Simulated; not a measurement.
# Dy2Mn6, r2SCAN: a self-consistent calculation at fixed positions

Program: an electronic-structure code (development build), plane waves with its own PAW datasets. The cell is a known structure type with other elements put in, at an estimated volume. It was generated, and needn't be a real material.

## Input

Lengths are in Å, energies in eV and positions fractional. Keys for the starting density, mixing and convergence are left out.

```yaml
crystal:
  lattice:
    - [4.00725481, 0.0, 0.0]
    - [0.0, 8.01450961, 0.0]
    - [0.0, 0.0, 4.00725481]
  atoms:
    - { symbol: Dy, position: [0.0, 0.0, 0.0] }
    - { symbol: Dy, position: [0.0, 0.5, 0.0] }
    - { symbol: Mn, position: [0.0, 0.25, 0.5] }
    - { symbol: Mn, position: [0.0, 0.75, 0.5] }
    - { symbol: Mn, position: [0.5, 0.0, 0.5] }
    - { symbol: Mn, position: [0.5, 0.5, 0.5] }
    - { symbol: Mn, position: [0.5, 0.25, 0.0] }
    - { symbol: Mn, position: [0.5, 0.75, 0.0] }
kpoints:
  mp_grid: { grid: [5, 3, 5], shift: [0.0, 0.0, 0.0] }
magnetization:
  spin_polarized: true
scf:
  occupations: { method: fermi_dirac }
hamiltonian:
  pseudopotentials: { kind: paw }
  xc: r2scan
basis:
  ecutwfc: 500
```

## Result

- Free energy: -44658.8474 eV per cell, -5582.3559 eV per atom (its zero depends on the PAW datasets)
- Energy extrapolated to zero smearing: -44658.7626 eV per cell
- Valence electrons: 130
- k-points at the start of the run: 12
- Spin: collinear
- Total spin moment of the cell: about 9.3 μB

Electrons near each atom are the smooth valence density's integral over a sphere (radii in Å: Dy 1.40, Mn 1.40). The spheres may overlap, only waves up to 11 Å⁻¹ are summed, and the values aren't ionic charges. The spin moments are the program's own, from other spheres that don't overlap.

| Atom | Electrons | Spin moment, μB |
|---|---|---|
| Dy 1 | 18.15 | -5.26 |
| Dy 2 | 18.15 | -5.26 |
| Mn 3 | 14.37 | 3.44 |
| Mn 4 | 14.37 | 3.44 |
| Mn 5 | 14.37 | 3.45 |
| Mn 6 | 14.37 | 3.45 |
| Mn 7 | 14.37 | 3.44 |
| Mn 8 | 14.37 | 3.44 |

Long-wave Fourier components of the smooth valence density, as its integral over the cell times exp(-iG·r), in electrons:

| h k l | d, Å | Re | Im |
|---|---|---|---|
| 0 0 1 | 4.007 | 5.89 | 0.00 |
| 1 0 0 | 4.007 | 5.89 | 0.00 |
| 0 2 0 | 4.007 | 5.88 | 0.00 |
| 1 0 1 | 2.834 | 4.05 | 0.00 |
| 1 0 -1 | 2.834 | 4.05 | 0.00 |
| 0 2 1 | 2.834 | 4.02 | 0.00 |
| 0 2 -1 | 2.834 | 4.02 | 0.00 |
| 1 2 0 | 2.834 | 4.02 | 0.00 |
| 1 -2 0 | 2.834 | 4.02 | 0.00 |
| 1 2 1 | 2.314 | 71.3 | 0.00 |
| 1 2 -1 | 2.314 | 71.3 | 0.00 |
| 1 -2 1 | 2.314 | 71.3 | 0.00 |
| 1 -2 -1 | 2.314 | 71.3 | 0.00 |
| 0 0 2 | 2.004 | 62.1 | 0.00 |

A later search on this cell and these settings reached a state 2.2 meV per atom lower, so the state above isn't the ground state. An open f shell has many self-consistent states, and a run often ends in a higher one.
